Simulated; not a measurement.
# S4Lu4, a composed functional: a self-consistent calculation at fixed positions

Program: an electronic-structure code (development build), plane waves with its own PAW datasets. The cell is strained, with displaced atoms. It was generated, and needn't be a real material.

## Input

Lengths are in Å, energies in eV and positions fractional. Keys for the starting density, mixing and convergence are left out.

```yaml
crystal:
  lattice:
    - [-5.322701, -0.134865, 0.049553]
    - [-0.049553, -0.001515, 5.372854]
    - [2.771439, 5.413023, 2.660136]
  atoms:
    - { symbol: S, position: [0.724927, 0.253523, 0.486017] }
    - { symbol: S, position: [0.222877, 0.768609, 0.497175] }
    - { symbol: S, position: [0.983621, 0.518995, 0.005288] }
    - { symbol: S, position: [0.534243, 0.00911, 0.051696] }
    - { symbol: Lu, position: [0.008045, 0.984047, 0.010427] }
    - { symbol: Lu, position: [0.515552, 0.481071, 0.044091] }
    - { symbol: Lu, position: [0.732046, 0.725336, 0.468348] }
    - { symbol: Lu, position: [0.29478, 0.236994, 0.537511] }
kpoints:
  mp_grid: { grid: [2, 2, 2], shift: [0, 0, 0] }
magnetization:
  spin_polarized: false
scf:
  occupations: { method: methfessel_paxton, width: 0.027 }
hamiltonian:
  pseudopotentials: { kind: paw }
  xc:
    exchange: pbe
    correlation: pbe
    exx: { coeff: 0.113, omega: 0.137 }
basis:
  ecutwfc: 420
```

## Result

The hybrid ran on the mesh above. Its free energy and density were then corrected to a 4×4×4 mesh, by adding the change that a PBE run showed between the two meshes.

- Free energy: -62551.3521 eV per cell, -7818.9190 eV per atom (its zero depends on the PAW datasets)
- Valence electrons: 124
- k-points at the start of the run: 8
- Spin: not polarised

Electrons near each atom are the smooth valence density's integral over a sphere (radii in Å: S 1.32, Lu 1.40). The spheres may overlap, only waves up to 11 Å⁻¹ are summed, and the values aren't ionic charges.

| Atom | Electrons |
|---|---|
| S 1 | 5.74 |
| S 2 | 5.57 |
| S 3 | 5.55 |
| S 4 | 5.77 |
| Lu 5 | 23.05 |
| Lu 6 | 23.17 |
| Lu 7 | 23.28 |
| Lu 8 | 23.04 |

Long-wave Fourier components of the smooth valence density, as the integral over the cell of the density times exp(-iG·r), in electrons:

| h k l | d, Å | Re | Im |
|---|---|---|---|
| 0 0 1 | 5.341 | -0.08 | -8.77 |
| 1 0 -1 | 4.859 | -0.91 | -3.36 |
| 0 1 1 | 4.800 | 9.84 | 4.16 |
| 0 1 0 | 4.799 | -1.06 | -0.29 |
| 1 0 0 | 4.667 | -8.00 | 3.11 |
| 1 1 0 | 3.814 | 1.15 | 1.85 |
| 1 -1 -1 | 3.744 | 0.62 | 6.39 |
| 1 1 -1 | 3.159 | 58.3 | 8.70 |
| 1 -1 -2 | 3.119 | 56.8 | -3.09 |
| 1 1 1 | 3.052 | 55.1 | -3.29 |
| 1 0 -2 | 3.030 | 10.6 | -7.31 |
| 1 -1 0 | 3.016 | 56.8 | -14.7 |
| 0 1 2 | 2.968 | -13.9 | 4.22 |
| 0 1 -1 | 2.968 | -5.19 | -3.72 |

This state isn't known to be the ground state.
